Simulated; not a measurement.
# LuCa, r2SCAN: a self-consistent calculation at fixed positions

Program: an electronic-structure code (development build), plane waves with its own PAW datasets. The cell is a known structure type with other elements put in, at an estimated volume. It was generated, and needn't be a real material.

## Input

Lengths are in Å, energies in eV and positions fractional. Keys for the starting density, mixing and convergence are left out.

```yaml
crystal:
  lattice:
    - [0.0, 2.872648, 2.872648]
    - [2.872648, 0.0, 2.872648]
    - [2.872648, 2.872648, 0.0]
  atoms:
    - { symbol: Lu, position: [0.0, 0.0, 0.0] }
    - { symbol: Ca, position: [0.5, 0.5, 0.5] }
kpoints:
  mp_grid: { grid: [5, 5, 5], shift: [0.0, 0.0, 0.0] }
magnetization:
  spin_polarized: false
scf:
  occupations: { method: fermi_dirac, width: 0.0708 }
  lower_state_search: "off"
hamiltonian:
  pseudopotentials: { kind: paw }
  xc: r2scan
basis:
  ecutwfc: 500
```

## Result

- Free energy: -16562.6791 eV per cell, -8281.3395 eV per atom (its zero depends on the PAW datasets)
- Energy extrapolated to zero smearing: -16562.6614 eV per cell
- Valence electrons: 35
- k-points at the start of the run: 10
- Spin: not polarised

Electrons near each atom are the smooth valence density's integral over a sphere (radii in Å: Lu 1.40, Ca 1.40). The spheres may overlap, only waves up to 11 Å⁻¹ are summed, and the values aren't ionic charges.

| Atom | Electrons |
|---|---|
| Lu 1 | 23.03 |
| Ca 2 | 8.83 |

Long-wave Fourier components of the smooth valence density, as its integral over the cell times exp(-iG·r), in electrons:

| h k l | d, Å | Re | Im |
|---|---|---|---|
| 0 0 1 | 3.317 | 12.0 | 0.00 |
| 0 1 0 | 3.317 | 12.0 | 0.00 |
| 1 0 0 | 3.317 | 12.0 | 0.00 |
| 1 1 1 | 3.317 | 12.0 | 0.00 |
| 0 1 1 | 2.873 | 21.9 | 0.00 |
| 1 0 1 | 2.873 | 21.9 | 0.00 |
| 1 1 0 | 2.873 | 21.9 | 0.00 |
| 0 1 -1 | 2.031 | 16.5 | 0.00 |
| 1 0 -1 | 2.031 | 16.5 | 0.00 |
| 1 1 2 | 2.031 | 16.5 | 0.00 |
| 1 2 1 | 2.031 | 16.5 | 0.00 |
| 1 -1 0 | 2.031 | 16.5 | 0.00 |
| 2 1 1 | 2.031 | 16.5 | 0.00 |
| 0 1 2 | 1.732 | 7.83 | 0.00 |

This state isn't known to be the ground state.
